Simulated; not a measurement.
# N2BiSbO6, PBE: a self-consistent calculation at fixed positions

Program: an electronic-structure code (development build), plane waves with its own PAW datasets. The cell is a known structure type with other elements put in, then strained and with its atoms displaced. It was generated, and needn't be a real material.

## Input

Lengths are in Å, energies in eV and positions fractional. Keys for the starting density, mixing and convergence are left out.

```yaml
crystal:
  lattice:
    - [2.603324, 1.641475, 4.232982]
    - [-2.620739, 1.666692, 4.234737]
    - [0.013131, -2.93325, 4.100807]
  atoms:
    - { symbol: "N", position: [0.24619, 0.288225, 0.277212] }
    - { symbol: "N", position: [0.761023, 0.763555, 0.767757] }
    - { symbol: Bi, position: [0.037841, 0.986602, 0.962783] }
    - { symbol: Sb, position: [0.477751, 0.527165, 0.506278] }
    - { symbol: O, position: [0.782965, 0.691432, 0.253924] }
    - { symbol: O, position: [0.274717, 0.797403, 0.673606] }
    - { symbol: O, position: [0.714305, 0.28534, 0.751962] }
    - { symbol: O, position: [0.140823, 0.347195, 0.81681] }
    - { symbol: O, position: [0.685169, 0.268539, 0.335142] }
    - { symbol: O, position: [0.321708, 0.70242, 0.214812] }
kpoints:
  mp_grid: { grid: [4, 4, 4], shift: [0.5, 0.0, 0.0] }
magnetization:
  spin_polarized: false
scf:
  occupations: { method: fermi_dirac, width: 0.0162 }
  lower_state_search: "off"
hamiltonian:
  pseudopotentials: { kind: paw }
  xc: pbe
basis:
  ecutwfc: 420
```

## Result

- Free energy: -23018.8706 eV per cell, -2301.8871 eV per atom (its zero depends on the PAW datasets)
- Energy extrapolated to zero smearing: -23018.8668 eV per cell
- Valence electrons: 76
- k-points at the start of the run: 32
- Spin: not polarised

Electrons near each atom are the smooth valence density's integral over a sphere (radii in Å: N 1.02, Bi 1.40, Sb 1.40, O 0.95). The spheres may overlap, only waves up to 11 Å⁻¹ are summed, and the values aren't ionic charges.

| Atom | Electrons |
|---|---|
| N 1 | 4.09 |
| N 2 | 4.09 |
| Bi 3 | 13.94 |
| Sb 4 | 17.49 |
| O 5 | 5.74 |
| O 6 | 6.29 |
| O 7 | 5.90 |
| O 8 | 5.70 |
| O 9 | 6.00 |
| O 10 | 6.00 |

Long-wave Fourier components of the smooth valence density, as its integral over the cell times exp(-iG·r), in electrons:

| h k l | d, Å | Re | Im |
|---|---|---|---|
| 0 1 0 | 4.324 | -7.75 | 3.09 |
| 1 0 0 | 4.292 | -2.42 | -2.78 |
| 0 0 1 | 4.224 | -3.05 | 2.64 |
| 1 1 1 | 4.184 | -3.62 | 1.90 |
| 1 1 0 | 3.808 | 21.9 | -3.07 |
| 1 0 1 | 3.637 | 21.3 | 3.33 |
| 0 1 1 | 3.619 | 18.9 | 3.78 |
| 0 1 -1 | 2.648 | 10.9 | -3.67 |
| 1 0 -1 | 2.626 | 14.8 | -6.30 |
| 1 2 1 | 2.621 | 13.1 | 1.09 |
| 2 1 1 | 2.613 | 12.1 | -2.64 |
| 1 -1 0 | 2.612 | 9.46 | 1.16 |
| 1 1 2 | 2.521 | 10.8 | -3.63 |
| 1 2 0 | 2.291 | 4.67 | 0.09 |

This state isn't known to be the ground state.
